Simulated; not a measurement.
# Sc2Rb2Au2, PBE: a self-consistent calculation at fixed positions

Program: an electronic-structure code (development build), plane waves with its own PAW datasets. The cell is a known structure type with other elements put in, at an estimated volume. It was generated, and needn't be a real material.

## Input

Lengths are in Å, energies in eV and positions fractional. Keys for the starting density, mixing and convergence are left out.

```yaml
crystal:
  lattice:
    - [2.447727, 4.239587, 0.0]
    - [-2.447727, 4.239587, 0.0]
    - [0.0, 0.0, 7.778956]
  atoms:
    - { symbol: Sc, position: [0.0, 0.0, 0.0012] }
    - { symbol: Sc, position: [0.0, 0.0, 0.5012] }
    - { symbol: Rb, position: [0.3333, 0.3334, 0.298] }
    - { symbol: Rb, position: [0.6666, 0.6667, 0.798] }
    - { symbol: Au, position: [0.3333, 0.3334, 0.7] }
    - { symbol: Au, position: [0.6666, 0.6667, 0.2] }
kpoints:
  mp_grid: { grid: [4, 4, 3], shift: [0.0, 0.0, 0.5] }
magnetization:
  spin_polarized: false
scf:
  occupations: { method: cold, width: 0.0292 }
  lower_state_search: "off"
hamiltonian:
  pseudopotentials: { kind: paw }
  xc: pbe
basis:
  ecutwfc: 420
```

## Result

- Free energy: -37101.1241 eV per cell, -6183.5207 eV per atom (its zero depends on the PAW datasets)
- Energy extrapolated to zero smearing: -37101.1236 eV per cell
- Valence electrons: 78
- k-points at the start of the run: 17
- Spin: not polarised

Electrons near each atom are the smooth valence density's integral over a sphere (radii in Å: Sc 1.40, Rb 1.40, Au 1.40). The spheres may overlap, only waves up to 11 Å⁻¹ are summed, and the values aren't ionic charges.

| Atom | Electrons |
|---|---|
| Sc 1 | 9.29 |
| Sc 2 | 9.29 |
| Rb 3 | 7.64 |
| Rb 4 | 7.64 |
| Au 5 | 17.84 |
| Au 6 | 17.84 |

Long-wave Fourier components of the smooth valence density, as its integral over the cell times exp(-iG·r), in electrons:

| h k l | d, Å | Re | Im |
|---|---|---|---|
| 0 1 0 | 4.240 | -4.82 | 0.01 |
| 1 0 0 | 4.240 | -4.82 | -0.01 |
| 1 1 0 | 4.240 | -4.81 | 0.00 |
| 0 0 2 | 3.889 | -16.9 | -10.8 |
| 0 1 1 | 3.723 | 14.1 | 10.1 |
| 0 1 -1 | 3.723 | -14.1 | 10.1 |
| 1 0 1 | 3.723 | 14.1 | 10.1 |
| 1 0 -1 | 3.723 | -14.1 | 10.1 |
| 1 1 1 | 3.723 | -14.1 | -10.1 |
| 1 1 -1 | 3.723 | 14.1 | -10.1 |
| 0 1 2 | 2.866 | 24.2 | 4.18 |
| 0 1 -2 | 2.866 | 24.2 | -4.19 |
| 1 0 2 | 2.866 | 24.2 | 4.19 |
| 1 0 -2 | 2.866 | 24.2 | -4.18 |

This state isn't known to be the ground state.
